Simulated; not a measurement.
# P9La2, PBE: a self-consistent calculation at fixed positions

Program: an electronic-structure code (development build), plane waves with its own PAW datasets. The cell is a crystal's, with a point defect. It was generated, and needn't be a real material.

## Input

Lengths are in Å, energies in eV and positions fractional. Keys for the starting density, mixing and convergence are left out.

```yaml
crystal:
  lattice:
    - [5.170149, 0.040913, 0.012108]
    - [0.081014, 9.757478, -0.152064]
    - [-1.54618, -0.096898, 5.46576]
  atoms:
    - { symbol: P, position: [0.778024, 0.745488, 0.387179] }
    - { symbol: La, position: [0.427147, 0.243474, 0.137226] }
    - { symbol: La, position: [0.538584, 0.742829, 0.888274] }
    - { symbol: P, position: [0.827799, 0.056017, 0.905395] }
    - { symbol: P, position: [0.210805, 0.538091, 0.104673] }
    - { symbol: P, position: [0.201992, 0.953119, 0.113722] }
    - { symbol: P, position: [0.796608, 0.441733, 0.902644] }
    - { symbol: P, position: [0.915271, 0.075751, 0.518268] }
    - { symbol: P, position: [0.155119, 0.589661, 0.488999] }
    - { symbol: P, position: [0.10871, 0.899223, 0.446154] }
    - { symbol: P, position: [0.883101, 0.412754, 0.577124] }
kpoints:
  mp_grid: { grid: [4, 2, 4], shift: [0.5, 0.0, 0.0] }
magnetization:
  spin_polarized: false
scf:
  occupations: { method: fermi_dirac }
  lower_state_search: "off"
hamiltonian:
  pseudopotentials: { kind: paw }
  xc: pbe
total_charge: 1
basis:
  ecutwfc: 420
```

## Result

- Free energy: -19312.3765 eV per cell, -1755.6706 eV per atom (its zero depends on the PAW datasets)
- Energy extrapolated to zero smearing: -19312.3177 eV per cell
- Valence electrons: 66
- k-points at the start of the run: 16
- Spin: not polarised

Electrons near each atom are the smooth valence density's integral over a sphere (radii in Å: P 1.39, La 1.40). The spheres may overlap, only waves up to 11 Å⁻¹ are summed, and the values aren't ionic charges.

| Atom | Electrons |
|---|---|
| P 1 | 4.50 |
| La 2 | 8.02 |
| La 3 | 8.12 |
| P 4 | 4.40 |
| P 5 | 4.42 |
| P 6 | 4.66 |
| P 7 | 4.65 |
| P 8 | 4.53 |
| P 9 | 4.43 |
| P 10 | 4.94 |
| P 11 | 4.56 |

Long-wave Fourier components of the smooth valence density, as its integral over the cell times exp(-iG·r), in electrons:

| h k l | d, Å | Re | Im |
|---|---|---|---|
| 0 1 0 | 9.753 | -0.20 | 4.46 |
| 0 0 1 | 5.467 | 5.81 | -3.10 |
| 1 0 0 | 4.978 | 1.70 | 0.82 |
| 0 2 0 | 4.877 | -0.51 | -0.62 |
| 0 1 -1 | 4.834 | 3.13 | -0.69 |
| 0 1 1 | 4.707 | -3.63 | -4.96 |
| 1 1 0 | 4.447 | 2.14 | -0.77 |
| 1 -1 0 | 4.421 | 1.07 | 0.38 |
| 1 0 -1 | 4.304 | -4.23 | -2.73 |
| 1 1 -1 | 3.983 | -12.1 | -4.47 |
| 1 -1 -1 | 3.893 | 10.6 | 4.63 |
| 0 2 -1 | 3.697 | -3.18 | -2.34 |
| 0 2 1 | 3.584 | -3.39 | 1.59 |
| 1 2 0 | 3.496 | 13.4 | -0.82 |

This state isn't known to be the ground state.
